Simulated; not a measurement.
# Cl3Al, a composed functional: a self-consistent calculation at fixed positions

Program: an electronic-structure code (development build), plane waves with its own PAW datasets. The cell is strained, with displaced atoms. It was generated, and needn't be a real material.

## Input

Lengths are in Å, energies in eV and positions fractional. Keys for the starting density, mixing and convergence are left out.

```yaml
crystal:
  lattice:
    - [3.433889, 0.063017, -0.063541]
    - [-1.66237, 2.890962, 0.037473]
    - [-0.155607, 0.016125, 8.966534]
  atoms:
    - { symbol: Cl, position: [0.00676, 0.003044, 0.002401] }
    - { symbol: Cl, position: [0.313099, 0.669969, 0.322752] }
    - { symbol: Cl, position: [0.677863, 0.341454, 0.663727] }
    - { symbol: Al, position: [0.997525, 0.017473, 0.504033] }
kpoints:
  mp_grid: { grid: [6, 6, 2], shift: [0.0, 0.5, 0.5] }
magnetization:
  spin_polarized: false
scf:
  occupations: { method: fermi_dirac }
  lower_state_search: "off"
hamiltonian:
  pseudopotentials: { kind: paw }
  xc: { exchange: { slater: 0.66, pbe: 0.34 }, correlation: pbe }
basis:
  ecutwfc: 420
```

## Result

- Free energy: -3647.0852 eV per cell, -911.7713 eV per atom (its zero depends on the PAW datasets)
- Energy extrapolated to zero smearing: -3647.0313 eV per cell
- Valence electrons: 24
- k-points at the start of the run: 36
- Spin: not polarised

Electrons near each atom are the smooth valence density's integral over a sphere (radii in Å: Cl 1.28, Al 1.40). The spheres may overlap, only waves up to 11 Å⁻¹ are summed, and the values aren't ionic charges.

| Atom | Electrons |
|---|---|
| Cl 1 | 5.93 |
| Cl 2 | 6.10 |
| Cl 3 | 6.18 |
| Al 4 | 2.06 |

Long-wave Fourier components of the smooth valence density, as the integral over the cell of the density times exp(-iG·r), in electrons:

| h k l | d, Å | Re | Im |
|---|---|---|---|
| 0 0 1 | 8.962 | -1.89 | -0.33 |
| 0 0 2 | 4.481 | 1.17 | -0.62 |
| 1 0 0 | 3.007 | 1.04 | -0.21 |
| 0 0 3 | 2.987 | 9.63 | 0.74 |
| 0 1 0 | 2.921 | 0.31 | 0.01 |
| 1 -1 0 | 2.911 | -0.06 | -0.28 |
| 1 0 -1 | 2.876 | 9.27 | -0.19 |
| 1 0 1 | 2.826 | -0.89 | -0.44 |
| 1 -1 -1 | 2.796 | 0.12 | -0.11 |
| 0 1 1 | 2.781 | 8.85 | -0.02 |
| 0 1 -1 | 2.773 | -0.22 | 0.25 |
| 1 -1 1 | 2.743 | 8.60 | 0.48 |
| 1 0 -2 | 2.531 | -0.29 | 0.13 |
| 1 -1 -2 | 2.479 | 7.46 | -0.06 |

This state isn't known to be the ground state.
